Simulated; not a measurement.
# Si4Tb2, PBEsol: a self-consistent calculation at fixed positions

Program: an electronic-structure code (development build), plane waves with its own PAW datasets. The cell is strained, with displaced atoms. It was generated, and needn't be a real material.

## Input

Lengths are in Å, energies in eV and positions fractional. Keys for the starting density, mixing and convergence are left out.

```yaml
crystal:
  lattice:
    - [3.732735, -0.012318, -4.083092]
    - [-1.902257, 3.272436, -0.023404]
    - [3.759367, -0.055191, 4.107803]
  atoms:
    - { symbol: Si, position: [0.429709, 0.610862, 0.910775] }
    - { symbol: Si, position: [0.905839, 0.609043, 0.408117] }
    - { symbol: Si, position: [0.065584, 0.345632, 0.563278] }
    - { symbol: Si, position: [0.586776, 0.336002, 0.081291] }
    - { symbol: Tb, position: [0.012677, 0.964067, 0.985351] }
    - { symbol: Tb, position: [0.51711, 0.045631, 0.52945] }
kpoints:
  mp_grid: { grid: [4, 6, 4], shift: [0.5, 0.5, 0.0] }
magnetization:
  spin_polarized: false
scf:
  occupations: { method: fermi_dirac, width: 0.0164 }
  lower_state_search: "off"
hamiltonian:
  pseudopotentials: { kind: paw }
  xc: pbesol
basis:
  ecutwfc: 420
```

## Result

- Free energy: -22150.9519 eV per cell, -3691.8253 eV per atom (its zero depends on the PAW datasets)
- Energy extrapolated to zero smearing: -22150.9048 eV per cell
- Valence electrons: 54
- k-points at the start of the run: 48
- Spin: not polarised

Electrons near each atom are the smooth valence density's integral over a sphere (radii in Å: Si 1.40, Tb 1.40). The spheres may overlap, only waves up to 11 Å⁻¹ are summed, and the values aren't ionic charges.

| Atom | Electrons |
|---|---|
| Si 1 | 4.08 |
| Si 2 | 4.27 |
| Si 3 | 4.13 |
| Si 4 | 4.20 |
| Tb 5 | 17.08 |
| Tb 6 | 17.13 |

Long-wave Fourier components of the smooth valence density, as its integral over the cell times exp(-iG·r), in electrons:

| h k l | d, Å | Re | Im |
|---|---|---|---|
| 0 0 1 | 5.065 | 0.09 | 4.03 |
| 1 0 0 | 5.063 | 0.01 | 1.10 |
| 1 0 -1 | 4.095 | 20.0 | -1.02 |
| 0 1 -1 | 3.452 | 0.23 | 3.00 |
| 1 -1 0 | 3.420 | -0.51 | -6.30 |
| 1 -1 1 | 3.272 | 23.2 | -2.57 |
| 0 1 0 | 3.255 | 20.2 | -1.35 |
| 1 0 1 | 3.222 | 21.1 | -3.66 |
| 0 1 -2 | 2.570 | 20.9 | 1.31 |
| 1 1 -1 | 2.561 | 21.8 | -1.35 |
| 2 -1 0 | 2.543 | 19.8 | -3.12 |
| 1 -1 -1 | 2.535 | 20.3 | -0.65 |
| 0 0 2 | 2.533 | 20.4 | -1.63 |
| 2 0 0 | 2.532 | 21.0 | -3.67 |

This state isn't known to be the ground state.
